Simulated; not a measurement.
# Ir2O2Cl2Cd2B2, a composed functional: a self-consistent calculation at fixed positions

Program: an electronic-structure code (development build), plane waves with its own PAW datasets. The cell is a stack of two films. It was generated, and needn't be a real material.

## Input

Lengths are in Å, energies in eV and positions fractional. Keys for the starting density, mixing and convergence are left out.

```yaml
crystal:
  lattice:
    - [3.643676, 0.009221, 0.022027]
    - [0.071745, 6.08767, -0.0439]
    - [0.04336, -0.05117, 7.013359]
  atoms:
    - { symbol: Ir, position: [0.34691, 0.160772, 0.145628], spin: 1.0 }
    - { symbol: Ir, position: [0.807207, 0.824772, 0.423995], spin: 1.0 }
    - { symbol: O, position: [0.852391, 0.002389, 0.147681] }
    - { symbol: O, position: [0.322766, 0.010499, 0.438166] }
    - { symbol: Cl, position: [0.367851, 0.633013, 0.156241] }
    - { symbol: Cl, position: [0.874387, 0.340424, 0.442241] }
    - { symbol: Cd, position: [0.780453, 0.371106, 0.921153] }
    - { symbol: Cd, position: [0.043822, 0.880357, 0.732335] }
    - { symbol: B, position: [0.809348, 0.546413, 0.676547] }
    - { symbol: B, position: [0.250881, 0.149904, 0.794778] }
kpoints:
  mp_grid: { grid: [5, 3, 3], shift: [0.0, 0.0, 0.0] }
magnetization:
  spin_polarized: true
scf:
  occupations: { method: tetrahedron }
hamiltonian:
  pseudopotentials: { kind: paw }
  xc: { exchange: { pbe: 0.69, b88: 0.31 }, correlation: lyp }
basis:
  ecutwfc: 420
```

## Result

- Free energy: -43980.6638 eV per cell, -4398.0664 eV per atom (its zero depends on the PAW datasets)
- Valence electrons: 106
- k-points at the start of the run: 23
- Spin: collinear, with every site's spin moment under 0.01 μB

Electrons near each atom are the smooth valence density's integral over a sphere (radii in Å: Ir 1.40, O 0.95, Cl 1.28, Cd 1.40, B 1.15). The spheres may overlap, only waves up to 11 Å⁻¹ are summed, and the values aren't ionic charges.

| Atom | Electrons |
|---|---|
| Ir 1 | 15.86 |
| Ir 2 | 15.85 |
| O 3 | 5.60 |
| O 4 | 5.55 |
| Cl 5 | 6.19 |
| Cl 6 | 6.22 |
| Cd 7 | 19.10 |
| Cd 8 | 19.34 |
| B 9 | 2.66 |
| B 10 | 2.74 |

Long-wave Fourier components of the smooth valence density, as its integral over the cell times exp(-iG·r), in electrons:

| h k l | d, Å | Re | Im |
|---|---|---|---|
| 0 0 1 | 7.012 | 5.27 | -1.33 |
| 0 1 0 | 6.087 | 18.3 | -2.39 |
| 0 1 -1 | 4.630 | -5.79 | -18.8 |
| 0 1 1 | 4.564 | -18.6 | -27.8 |
| 1 0 0 | 3.643 | 16.2 | 11.3 |
| 0 0 2 | 3.506 | -1.17 | 4.55 |
| 1 0 1 | 3.249 | -12.0 | 17.4 |
| 1 0 -1 | 3.217 | -1.88 | -18.9 |
| 1 1 0 | 3.146 | 5.92 | -2.67 |
| 1 -1 0 | 3.106 | 7.92 | -25.8 |
| 0 1 -2 | 3.058 | -12.3 | 0.50 |
| 0 2 0 | 3.043 | -2.30 | 23.1 |
| 0 1 2 | 3.019 | -11.2 | -20.2 |
| 1 1 1 | 2.874 | 14.5 | 12.3 |

This state isn't known to be the ground state.
